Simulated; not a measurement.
# F6CsBr, Hartree-Fock: a self-consistent calculation at fixed positions

Program: an electronic-structure code (development build), plane waves with its own PAW datasets. The cell is strained, with displaced atoms. It was generated, and needn't be a real material.

## Input

Lengths are in Å, energies in eV and positions fractional. Keys for the starting density, mixing and convergence are left out.

```yaml
crystal:
  lattice:
    - [5.236325, 0.015162, 0.019678]
    - [-0.577791, 5.225069, -0.032779]
    - [-0.575387, -0.699351, 5.169396]
  atoms:
    - { symbol: F, position: [0.085288, 0.814728, 0.704541] }
    - { symbol: F, position: [0.708291, 0.085873, 0.805979] }
    - { symbol: F, position: [0.813452, 0.698885, 0.100271] }
    - { symbol: F, position: [0.910493, 0.190227, 0.294585] }
    - { symbol: F, position: [0.295541, 0.936063, 0.210335] }
    - { symbol: F, position: [0.183579, 0.270364, 0.909417] }
    - { symbol: Cs, position: [0.490791, 0.493535, 0.49017] }
    - { symbol: Br, position: [0.004062, 0.995816, 0.009737] }
kpoints:
  mp_grid: { grid: [2, 2, 2], shift: [0, 0, 0] }
magnetization:
  spin_polarized: false
scf:
  occupations: { method: methfessel_paxton, width: 0.2029 }
hamiltonian:
  pseudopotentials: { kind: paw }
  xc: hf
basis:
  ecutwfc: 420
```

## Result

The hybrid ran on the mesh above. Its free energy and density were then corrected to a 4×4×4 mesh, by adding the change that a PBE run showed between the two meshes.

- Free energy: -13136.9723 eV per cell, -1642.1215 eV per atom (its zero depends on the PAW datasets)
- Valence electrons: 58
- k-points at the start of the run: 8
- Spin: not polarised

Electrons near each atom are the smooth valence density's integral over a sphere (radii in Å: F 0.96, Cs 1.40, Br 1.40). The spheres may overlap, only waves up to 11 Å⁻¹ are summed, and the values aren't ionic charges.

| Atom | Electrons |
|---|---|
| F 1 | 6.80 |
| F 2 | 6.78 |
| F 3 | 6.80 |
| F 4 | 6.80 |
| F 5 | 6.80 |
| F 6 | 6.81 |
| Cs 7 | 6.67 |
| Br 8 | 7.13 |

Long-wave Fourier components of the smooth valence density, as its integral over the cell times exp(-iG·r), in electrons:

| h k l | d, Å | Re | Im |
|---|---|---|---|
| 0 1 0 | 5.176 | 12.1 | -1.22 |
| 1 0 0 | 5.168 | 11.2 | -0.08 |
| 0 0 1 | 5.167 | 9.41 | -1.13 |
| 0 1 -1 | 3.942 | 6.39 | -1.12 |
| 1 -1 0 | 3.903 | 7.37 | -1.52 |
| 1 0 -1 | 3.899 | 6.62 | 0.42 |
| 1 1 0 | 3.452 | 6.83 | -0.97 |
| 1 0 1 | 3.450 | 7.81 | 0.90 |
| 0 1 1 | 3.426 | 7.21 | -0.14 |
| 1 -1 1 | 3.135 | 3.74 | -0.76 |
| 1 1 -1 | 3.134 | 3.87 | -1.76 |
| 1 -1 -1 | 3.095 | 5.70 | -0.10 |
| 1 1 1 | 2.664 | -24.9 | 0.25 |
| 0 2 0 | 2.588 | -6.56 | -2.09 |

This state isn't known to be the ground state.
